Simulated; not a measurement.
# Yb3Pd3Tl3, PBE: a self-consistent calculation at fixed positions

Program: an electronic-structure code (development build), plane waves with its own PAW datasets. The cell is strained, with displaced atoms. It was generated, and needn't be a real material.

## Input

Lengths are in Å, energies in eV and positions fractional. Keys for the starting density, mixing and convergence are left out.

```yaml
crystal:
  lattice:
    - [3.88301, 6.743215, 0.04589]
    - [-3.900942, 6.753568, -0.015235]
    - [0.030875, 0.00894, 3.92078]
  atoms:
    - { symbol: Yb, position: [0.606168, 0.384497, 0.498223] }
    - { symbol: Yb, position: [0.431217, 0.996212, 0.49686] }
    - { symbol: Yb, position: [0.995626, 0.587417, 0.473375] }
    - { symbol: Pd, position: [0.032186, 0.977213, 0.491125] }
    - { symbol: Pd, position: [0.336015, 0.324909, 0.945647] }
    - { symbol: Pd, position: [0.676229, 0.683302, 0.978319] }
    - { symbol: Tl, position: [0.21135, 0.754883, 0.023166] }
    - { symbol: Tl, position: [0.701234, 0.998242, 0.953285] }
    - { symbol: Tl, position: [0.045307, 0.202093, 0.043159] }
kpoints:
  mp_grid: { grid: [3, 3, 5], shift: [0.0, 0.5, 0.0] }
magnetization:
  spin_polarized: false
scf:
  occupations: { method: fermi_dirac }
hamiltonian:
  pseudopotentials: { kind: paw }
  xc: pbe
basis:
  ecutwfc: 420
```

## Result

- Free energy: -96639.2486 eV per cell, -10737.6943 eV per atom (its zero depends on the PAW datasets)
- Energy extrapolated to zero smearing: -96639.0530 eV per cell
- Valence electrons: 165
- k-points at the start of the run: 23
- Spin: not polarised

Electrons near each atom are the smooth valence density's integral over a sphere (radii in Å: Yb 1.40, Pd 1.40, Tl 1.40). The spheres may overlap, only waves up to 11 Å⁻¹ are summed, and the values aren't ionic charges.

| Atom | Electrons |
|---|---|
| Yb 1 | 21.96 |
| Yb 2 | 22.14 |
| Yb 3 | 22.02 |
| Pd 4 | 17.57 |
| Pd 5 | 17.34 |
| Pd 6 | 17.34 |
| Tl 7 | 11.53 |
| Tl 8 | 11.54 |
| Tl 9 | 11.47 |

Long-wave Fourier components of the smooth valence density, as its integral over the cell times exp(-iG·r), in electrons:

| h k l | d, Å | Re | Im |
|---|---|---|---|
| 0 1 0 | 6.750 | 3.97 | 0.77 |
| 1 1 0 | 6.748 | -11.9 | 4.64 |
| 1 0 0 | 6.734 | -4.74 | -1.10 |
| 0 0 1 | 3.920 | -17.5 | 1.00 |
| 1 2 0 | 3.900 | 7.26 | -25.4 |
| 1 -1 0 | 3.892 | 4.88 | -27.8 |
| 2 1 0 | 3.890 | 15.1 | 6.25 |
| 1 0 1 | 3.412 | -6.95 | -12.1 |
| 0 1 -1 | 3.407 | -5.89 | 1.29 |
| 1 1 1 | 3.397 | -13.6 | -2.86 |
| 1 1 -1 | 3.383 | -3.57 | 3.73 |
| 0 2 0 | 3.375 | 17.3 | 3.26 |
| 2 2 0 | 3.374 | 34.6 | -1.34 |
| 0 1 1 | 3.373 | -0.16 | 2.34 |

This state isn't known to be the ground state.
